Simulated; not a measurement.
# CsSb, r2SCAN: a self-consistent calculation at fixed positions

Program: an electronic-structure code (development build), plane waves with its own PAW datasets. The cell is a known structure type with other elements put in, then strained and with its atoms displaced. It was generated, and needn't be a real material.

## Input

Lengths are in Å, energies in eV and positions fractional. Keys for the starting density, mixing and convergence are left out.

```yaml
crystal:
  lattice:
    - [-0.04088, 3.226707, 3.578499]
    - [3.347786, -0.020605, 3.558224]
    - [3.433275, 3.291922, -0.106094]
  atoms:
    - { symbol: Cs, position: [0.023204, 0.977834, 0.996715] }
    - { symbol: Sb, position: [0.497847, 0.468188, 0.504634] }
kpoints:
  mp_grid: { grid: [5, 5, 5], shift: [0.5, 0.0, 0.0] }
magnetization:
  spin_polarized: false
scf:
  occupations: { method: fermi_dirac, width: 0.0314 }
  lower_state_search: "off"
hamiltonian:
  pseudopotentials: { kind: paw }
  xc: r2scan
basis:
  ecutwfc: 500
```

## Result

- Free energy: -12183.6919 eV per cell, -6091.8459 eV per atom (its zero depends on the PAW datasets)
- Energy extrapolated to zero smearing: -12183.6871 eV per cell
- Valence electrons: 24
- k-points at the start of the run: 63
- Spin: not polarised

Electrons near each atom are the smooth valence density's integral over a sphere (radii in Å: Cs 1.40, Sb 1.40). The spheres may overlap, only waves up to 11 Å⁻¹ are summed, and the values aren't ionic charges.

| Atom | Electrons |
|---|---|
| Cs 1 | 6.73 |
| Sb 2 | 13.06 |

Long-wave Fourier components of the smooth valence density, as the integral over the cell of the density times exp(-iG·r), in electrons:

| h k l | d, Å | Re | Im |
|---|---|---|---|
| 0 0 1 | 4.051 | -6.23 | 0.41 |
| 1 0 0 | 3.948 | -6.29 | -0.80 |
| 0 1 0 | 3.923 | -6.03 | -1.50 |
| 1 1 1 | 3.895 | -6.00 | -1.88 |
| 1 1 0 | 3.619 | 14.0 | 2.13 |
| 0 1 1 | 3.409 | 13.4 | 2.27 |
| 1 0 1 | 3.269 | 13.0 | -0.58 |
| 1 0 -1 | 2.527 | 9.41 | 0.01 |
| 0 1 -1 | 2.456 | 8.82 | 1.86 |
| 1 2 1 | 2.438 | 8.39 | 2.98 |
| 2 1 1 | 2.397 | 8.57 | 1.21 |
| 1 1 2 | 2.374 | 8.50 | 1.15 |
| 1 -1 0 | 2.345 | 8.28 | -1.70 |
| 1 1 -1 | 2.189 | -5.16 | -1.58 |

This state isn't known to be the ground state.
